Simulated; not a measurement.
# Sn3Ca, r2SCAN: a self-consistent calculation at fixed positions

Program: an electronic-structure code (development build), plane waves with its own PAW datasets. The cell is a crystal's, with a point defect. It was generated, and needn't be a real material.

## Input

Lengths are in Å, energies in eV and positions fractional. Keys for the starting density, mixing and convergence are left out.

```yaml
crystal:
  lattice:
    - [4.76397, -0.056811, -0.025181]
    - [-0.056811, 4.784614, -0.016557]
    - [-0.025181, -0.016557, 4.814279]
  atoms:
    - { symbol: Sn, position: [0.975612, 0.98348, 0.910758] }
    - { symbol: Ca, position: [0.995627, 0.51167, 0.474907] }
    - { symbol: Sn, position: [0.534946, 0.015692, 0.531045] }
    - { symbol: Sn, position: [0.477454, 0.482693, 0.006603] }
kpoints:
  mp_grid: { grid: [4, 4, 4], shift: [0.0, 0.0, 0.5] }
magnetization:
  spin_polarized: false
scf:
  occupations: { method: fermi_dirac }
  lower_state_search: "off"
hamiltonian:
  pseudopotentials: { kind: paw }
  xc: r2scan
basis:
  ecutwfc: 500
```

## Result

- Free energy: -19938.6711 eV per cell, -4984.6678 eV per atom (its zero depends on the PAW datasets)
- Energy extrapolated to zero smearing: -19938.6570 eV per cell
- Valence electrons: 52
- k-points at the start of the run: 32
- Spin: not polarised

Electrons near each atom are the smooth valence density's integral over a sphere (radii in Å: Sn 1.40, Ca 1.40). The spheres may overlap, only waves up to 11 Å⁻¹ are summed, and the values aren't ionic charges.

| Atom | Electrons |
|---|---|
| Sn 1 | 12.25 |
| Ca 2 | 8.44 |
| Sn 3 | 12.25 |
| Sn 4 | 12.16 |

Long-wave Fourier components of the smooth valence density, as the integral over the cell of the density times exp(-iG·r), in electrons:

| h k l | d, Å | Re | Im |
|---|---|---|---|
| 0 0 1 | 4.814 | 2.07 | 6.33 |
| 0 1 0 | 4.784 | 3.45 | -0.57 |
| 1 0 0 | 4.763 | -3.21 | 2.72 |
| 1 -1 0 | 3.416 | 2.99 | 1.20 |
| 0 1 -1 | 3.405 | -3.85 | -7.58 |
| 1 0 -1 | 3.404 | 2.43 | -4.67 |
| 0 1 1 | 3.381 | -4.44 | 8.01 |
| 1 0 1 | 3.368 | 0.16 | 0.26 |
| 1 1 0 | 3.336 | 2.76 | 7.51 |
| 1 -1 -1 | 2.789 | 27.0 | -2.88 |
| 1 -1 1 | 2.783 | 26.1 | 3.26 |
| 1 1 -1 | 2.758 | 26.9 | -2.06 |
| 1 1 1 | 2.726 | 23.9 | 3.88 |
| 0 0 2 | 2.407 | 19.6 | 4.20 |

This state isn't known to be the ground state.
